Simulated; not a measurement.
# Ag2O4Fe2, PBE: a self-consistent calculation at fixed positions

Program: an electronic-structure code (development build), plane waves with its own PAW datasets. The cell is a slab in vacuum. It was generated, and needn't be a real material.

## Input

Lengths are in Å, energies in eV and positions fractional. Keys for the starting density, mixing and convergence are left out.

```yaml
crystal:
  lattice:
    - [2.954506, 0.0, 0.0]
    - [1.382052, 6.178249, 0.0]
    - [0.0, 0.0, 20.983709]
  atoms:
    - { symbol: Ag, position: [0.87435, 0.988182, 0.41752293] }
    - { symbol: Ag, position: [0.375791, 0.92948, 0.5343318] }
    - { symbol: O, position: [0.070738, 0.648878, 0.40507615] }
    - { symbol: O, position: [0.561482, 0.569593, 0.53326432] }
    - { symbol: O, position: [0.699314, 0.314713, 0.4391854] }
    - { symbol: O, position: [0.271329, 0.248409, 0.55277556] }
    - { symbol: Fe, position: [0.116235, 0.430227, 0.48232455] }
    - { symbol: Fe, position: [0.670618, 0.360653, 0.59492385] }
kpoints:
  mp_grid: { grid: [6, 3, 1], shift: [0.5, 0.0, 0.0] }
magnetization:
  spin_polarized: false
scf:
  occupations: { method: fermi_dirac }
  lower_state_search: "off"
hamiltonian:
  pseudopotentials: { kind: paw }
  xc: pbe
efield:
  axis: 3
  dipole_correction: true
  amplitude: 0.245
basis:
  ecutwfc: 420
```

## Result

- Free energy: -26402.6059 eV per cell, -3300.3257 eV per atom (its zero depends on the PAW datasets)
- Energy extrapolated to zero smearing: -26402.4181 eV per cell
- Valence electrons: 94
- k-points at the start of the run: 9
- Spin: not polarised

Electrons near each atom are the smooth valence density's integral over a sphere (radii in Å: Ag 1.40, O 0.95, Fe 1.40). The spheres may overlap, only waves up to 11 Å⁻¹ are summed, and the values aren't ionic charges.

| Atom | Electrons |
|---|---|
| Ag 1 | 18.08 |
| Ag 2 | 18.11 |
| O 3 | 5.36 |
| O 4 | 5.66 |
| O 5 | 5.62 |
| O 6 | 5.80 |
| Fe 7 | 16.68 |
| Fe 8 | 16.43 |

Long-wave Fourier components of the smooth valence density, as its integral over the cell times exp(-iG·r), in electrons:

| h k l | d, Å | Re | Im |
|---|---|---|---|
| 0 0 1 | 20.984 | -85.5 | -0.64 |
| 0 0 2 | 10.492 | 63.0 | 0.78 |
| 0 0 3 | 6.995 | -33.8 | -0.01 |
| 0 1 0 | 6.178 | -0.83 | -12.5 |
| 0 1 1 | 5.927 | 7.41 | 3.92 |
| 0 1 -1 | 5.927 | -5.71 | 18.0 |
| 0 1 2 | 5.324 | -11.0 | 3.85 |
| 0 1 -2 | 5.324 | 8.80 | -17.8 |
| 0 0 4 | 5.246 | 6.46 | -1.86 |
| 0 1 3 | 4.630 | 10.2 | -7.54 |
| 0 1 -3 | 4.630 | -6.30 | 11.2 |
| 0 0 5 | 4.197 | 12.3 | 4.60 |
| 0 1 4 | 3.999 | -5.78 | 5.74 |
| 0 1 -4 | 3.999 | -1.62 | 0.08 |

This state isn't known to be the ground state.
